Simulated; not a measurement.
# Cs4P6, a composed functional: a self-consistent calculation at fixed positions

Program: an electronic-structure code (development build), plane waves with its own PAW datasets. The cell matches entry 1539583 of the Crystallography Open Database, at 0.990 times its volume per atom.

## Input

Lengths are in Å, energies in eV and positions fractional. Keys for the starting density, mixing and convergence are left out.

```yaml
crystal:
  lattice:
    - [-4.968841, 0.0, 4.70276]
    - [4.968841, 0.0, 4.70276]
    - [0.0, 7.473691, 4.70276]
  atoms:
    - { symbol: Cs, position: [0.75, 0.25, 0.5] }
    - { symbol: Cs, position: [0.25, 0.75, 0.5] }
    - { symbol: P, position: [0.1246, 0.1246, 0.1424] }
    - { symbol: P, position: [0.267, 0.267, 0.8576] }
    - { symbol: P, position: [0.8754, 0.8754, 0.8576] }
    - { symbol: P, position: [0.733, 0.733, 0.1424] }
    - { symbol: P, position: [0.8565, 0.8565, 0.287] }
    - { symbol: P, position: [0.1435, 0.1435, 0.713] }
    - { symbol: Cs, position: [0.71227, 0.28773, 0.0] }
    - { symbol: Cs, position: [0.28773, 0.71227, 0.0] }
kpoints:
  mp_grid: { grid: [3, 3, 3], shift: [0.0, 0.0, 0.0] }
magnetization:
  spin_polarized: false
scf:
  occupations: { method: gaussian, width: 0.1099 }
  lower_state_search: "off"
hamiltonian:
  pseudopotentials: { kind: paw }
  xc: { exchange: r2scan, correlation: pbe }
basis:
  ecutwfc: 500
```

## Result

- Free energy: -27303.2885 eV per cell, -2730.3289 eV per atom (its zero depends on the PAW datasets)
- Energy extrapolated to zero smearing: -27303.2885 eV per cell
- Valence electrons: 66
- k-points at the start of the run: 8
- Spin: not polarised

Electrons near each atom are the smooth valence density's integral over a sphere (radii in Å: Cs 1.40, P 1.39). The spheres may overlap, only waves up to 11 Å⁻¹ are summed, and the values aren't ionic charges.

| Atom | Electrons |
|---|---|
| Cs 1 | 6.70 |
| Cs 2 | 6.70 |
| P 3 | 4.80 |
| P 4 | 4.80 |
| P 5 | 4.80 |
| P 6 | 4.80 |
| P 7 | 4.78 |
| P 8 | 4.78 |
| Cs 9 | 6.71 |
| Cs 10 | 6.71 |

Long-wave Fourier components of the smooth valence density, as its integral over the cell times exp(-iG·r), in electrons:

| h k l | d, Å | Re | Im |
|---|---|---|---|
| 0 0 1 | 7.474 | 8.90 | 0.00 |
| 0 1 0 | 6.213 | 6.69 | 0.00 |
| 0 1 1 | 6.213 | 6.69 | 0.00 |
| 1 0 0 | 6.213 | 6.69 | 0.00 |
| 1 0 1 | 6.213 | 6.69 | 0.00 |
| 1 -1 0 | 4.969 | -0.78 | 0.00 |
| 1 1 1 | 4.703 | -4.00 | 0.00 |
| 1 -1 1 | 4.138 | 6.88 | 0.00 |
| 1 -1 -1 | 4.138 | 6.88 | 0.00 |
| 0 1 2 | 4.026 | -6.69 | 0.00 |
| 0 1 -1 | 4.026 | -6.69 | 0.00 |
| 1 0 2 | 4.026 | -6.69 | 0.00 |
| 1 0 -1 | 4.026 | -6.69 | 0.00 |
| 1 1 0 | 3.980 | 11.4 | 0.00 |

This state isn't known to be the ground state.
